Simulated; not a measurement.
# Si4Y2, PBE: a self-consistent calculation at fixed positions

Program: an electronic-structure code (development build), plane waves with its own PAW datasets. The cell is strained, with displaced atoms. It was generated, and needn't be a real material.

## Input

Lengths are in Å, energies in eV and positions fractional. Keys for the starting density, mixing and convergence are left out.

```yaml
crystal:
  lattice:
    - [5.956555, 3.325053, 0.130361]
    - [-1.921498, 3.214165, -0.041215]
    - [0.09225, 0.002085, 4.259057]
  atoms:
    - { symbol: Si, position: [0.157424, 0.452285, 0.5008] }
    - { symbol: Si, position: [0.657161, 0.955359, 0.509603] }
    - { symbol: Si, position: [0.341825, 0.969896, 0.514265] }
    - { symbol: Si, position: [0.83257, 0.514728, 0.528497] }
    - { symbol: "Y", position: [0.999957, 0.021104, 0.002331] }
    - { symbol: "Y", position: [0.510178, 0.464892, 0.992694] }
kpoints:
  mp_grid: { grid: [3, 5, 4], shift: [0.0, 0.5, 0.0] }
magnetization:
  spin_polarized: false
scf:
  occupations: { method: fermi_dirac }
  lower_state_search: "off"
hamiltonian:
  pseudopotentials: { kind: paw }
  xc: pbe
basis:
  ecutwfc: 420
```

## Result

- Free energy: -10242.6759 eV per cell, -1707.1126 eV per atom (its zero depends on the PAW datasets)
- Energy extrapolated to zero smearing: -10242.6326 eV per cell
- Valence electrons: 38
- k-points at the start of the run: 31
- Spin: not polarised

Electrons near each atom are the smooth valence density's integral over a sphere (radii in Å: Si 1.40, Y 1.40). The spheres may overlap, only waves up to 11 Å⁻¹ are summed, and the values aren't ionic charges.

| Atom | Electrons |
|---|---|
| Si 1 | 3.86 |
| Si 2 | 4.01 |
| Si 3 | 3.90 |
| Si 4 | 3.95 |
| Y 5 | 8.99 |
| Y 6 | 8.99 |

Long-wave Fourier components of the smooth valence density, as its integral over the cell times exp(-iG·r), in electrons:

| h k l | d, Å | Re | Im |
|---|---|---|---|
| 1 0 0 | 6.815 | -0.14 | 0.70 |
| 0 0 1 | 4.256 | 5.96 | 0.97 |
| 0 1 0 | 3.743 | 0.08 | -1.85 |
| 1 0 1 | 3.672 | -0.13 | -0.01 |
| 1 0 -1 | 3.550 | 0.36 | 0.74 |
| 2 0 0 | 3.408 | 9.46 | -0.88 |
| 1 -1 0 | 3.321 | 9.05 | -0.45 |
| 1 1 0 | 3.241 | 7.86 | -0.53 |
| 0 1 -1 | 2.840 | 0.08 | -1.68 |
| 0 1 1 | 2.782 | 0.05 | -2.26 |
| 2 0 1 | 2.710 | 10.4 | -0.49 |
| 1 -1 1 | 2.666 | 10.2 | -0.87 |
| 2 0 -1 | 2.612 | 9.91 | -0.53 |
| 1 1 1 | 2.579 | 10.2 | 0.41 |

This state isn't known to be the ground state.
